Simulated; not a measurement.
# Yb2Ag4, PBE +U: a self-consistent calculation at fixed positions

Program: an electronic-structure code (development build), plane waves with its own PAW datasets. The cell is a known structure type with other elements put in, at an estimated volume. It was generated, and needn't be a real material.

## Input

Lengths are in Å, energies in eV and positions fractional. Keys for the starting density, mixing and convergence are left out.

```yaml
crystal:
  lattice:
    - [2.32060812, 4.01941416, 0.0]
    - [6.96182237, -4.01941416, 0.0]
    - [0.0, 0.0, 6.84213305]
  atoms:
    - { symbol: Yb, position: [0.0, 0.0, 0.0] }
    - { symbol: Yb, position: [0.5, 0.5, 0.0] }
    - { symbol: Ag, position: [0.0, 0.3333, 0.5] }
    - { symbol: Ag, position: [0.5, 0.8333, 0.5] }
    - { symbol: Ag, position: [0.49995, 0.16665, 0.5] }
    - { symbol: Ag, position: [0.99995, 0.66665, 0.5] }
kpoints:
  mp_grid: { grid: [4, 3, 3], shift: [0.0, 0.0, 0.5] }
magnetization:
  spin_polarized: true
scf:
  occupations: { method: fermi_dirac }
hamiltonian:
  pseudopotentials: { kind: paw }
  xc: pbe
  hubbard:
    projectors: all-electron-ortho-atomic
    sites: [{ species: Yb, l: f, u_eff: 4.76 }]
basis:
  ecutwfc: 420
```

## Result

- Free energy: -57948.6701 eV per cell, -9658.1117 eV per atom (its zero depends on the PAW datasets)
- Energy extrapolated to zero smearing: -57948.6268 eV per cell
- Valence electrons: 124
- k-points at the start of the run: 14
- Spin: collinear, with every site's spin moment under 0.01 μB

Electrons near each atom are the smooth valence density's integral over a sphere (radii in Å: Yb 1.40, Ag 1.40). The spheres may overlap, only waves up to 11 Å⁻¹ are summed, and the values aren't ionic charges.

| Atom | Electrons |
|---|---|
| Yb 1 | 21.89 |
| Yb 2 | 21.89 |
| Ag 3 | 17.97 |
| Ag 4 | 17.97 |
| Ag 5 | 17.97 |
| Ag 6 | 17.97 |

Long-wave Fourier components of the smooth valence density, as its integral over the cell times exp(-iG·r), in electrons:

| h k l | d, Å | Re | Im |
|---|---|---|---|
| 0 0 1 | 6.842 | -26.4 | 0.00 |
| 1 -1 0 | 4.019 | 7.81 | 0.00 |
| 1 1 0 | 4.019 | 7.79 | -0.01 |
| 0 2 0 | 4.019 | 7.77 | -0.01 |
| 1 -1 1 | 3.466 | 63.2 | 0.00 |
| 1 -1 -1 | 3.466 | 63.2 | 0.00 |
| 1 1 1 | 3.466 | 63.2 | 0.01 |
| 1 1 -1 | 3.466 | 63.2 | 0.01 |
| 0 2 1 | 3.466 | 63.2 | 0.01 |
| 0 2 -1 | 3.466 | 63.2 | 0.01 |
| 0 0 2 | 3.421 | 90.3 | 0.00 |
| 1 -1 2 | 2.605 | 7.93 | 0.00 |
| 1 -1 -2 | 2.605 | 7.93 | 0.00 |
| 1 1 2 | 2.605 | 7.92 | -0.01 |

This state isn't known to be the ground state.
